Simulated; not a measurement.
# N2Ta2Mn2, a composed functional: a self-consistent calculation at fixed positions

Program: an electronic-structure code (development build), plane waves with its own PAW datasets. The cell is a known structure type with other elements put in, at an estimated volume. It was generated, and needn't be a real material.

## Input

Lengths are in Å, energies in eV and positions fractional. Keys for the starting density, mixing and convergence are left out.

```yaml
crystal:
  lattice:
    - [3.119616, 0.0, 0.0]
    - [0.0, 3.119616, 0.0]
    - [0.0, 0.0, 7.592059]
  atoms:
    - { symbol: "N", position: [0.0, 0.5, 0.35] }
    - { symbol: "N", position: [0.5, 0.0, 0.65] }
    - { symbol: Ta, position: [0.0, 0.5, 0.669] }
    - { symbol: Ta, position: [0.5, 0.0, 0.331] }
    - { symbol: Mn, position: [0.0, 0.5, 0.088] }
    - { symbol: Mn, position: [0.5, 0.0, 0.912] }
kpoints:
  mp_grid: { grid: [4, 4, 2], shift: [0, 0, 0] }
magnetization:
  spin_polarized: false
scf:
  occupations: { method: cold, width: 0.2431 }
hamiltonian:
  pseudopotentials: { kind: paw }
  xc:
    exchange: pbe
    correlation: pbe
    exx: { coeff: 0.149, omega: 0.26 }
basis:
  ecutwfc: 420
```

## Result

The hybrid ran on the mesh above. Its free energy and density were then corrected to a 6×6×3 mesh, by adding the change that a PBE run showed between the two meshes.

- Free energy: -28430.4597 eV per cell, -4738.4099 eV per atom (its zero depends on the PAW datasets)
- Valence electrons: 66
- k-points at the start of the run: 12
- Spin: not polarised

Electrons near each atom are the smooth valence density's integral over a sphere (radii in Å: N 1.02, Ta 1.40, Mn 1.40). The spheres may overlap, only waves up to 11 Å⁻¹ are summed, and the values aren't ionic charges.

| Atom | Electrons |
|---|---|
| N 1 | 5.05 |
| N 2 | 5.05 |
| Ta 3 | 11.26 |
| Ta 4 | 11.26 |
| Mn 5 | 14.76 |
| Mn 6 | 14.76 |

Long-wave Fourier components of the smooth valence density, as its integral over the cell times exp(-iG·r), in electrons:

| h k l | d, Å | Re | Im |
|---|---|---|---|
| 0 0 1 | 7.592 | 7.33 | 0.00 |
| 0 0 2 | 3.796 | -0.52 | 0.00 |
| 0 1 1 | 2.885 | 0.00 | 5.08 |
| 0 1 -1 | 2.885 | 0.00 | -5.08 |
| 1 0 1 | 2.885 | 0.00 | -5.08 |
| 1 0 -1 | 2.885 | 0.00 | 5.08 |
| 0 0 3 | 2.531 | 14.1 | 0.00 |
| 0 1 2 | 2.410 | 0.00 | 18.8 |
| 0 1 -2 | 2.410 | 0.00 | -18.8 |
| 1 0 2 | 2.410 | 0.00 | -18.8 |
| 1 0 -2 | 2.410 | 0.00 | 18.8 |
| 1 1 0 | 2.206 | -29.4 | 0.00 |
| 1 -1 0 | 2.206 | -29.4 | 0.00 |
| 1 1 1 | 2.118 | -6.96 | 0.00 |

This state isn't known to be the ground state.
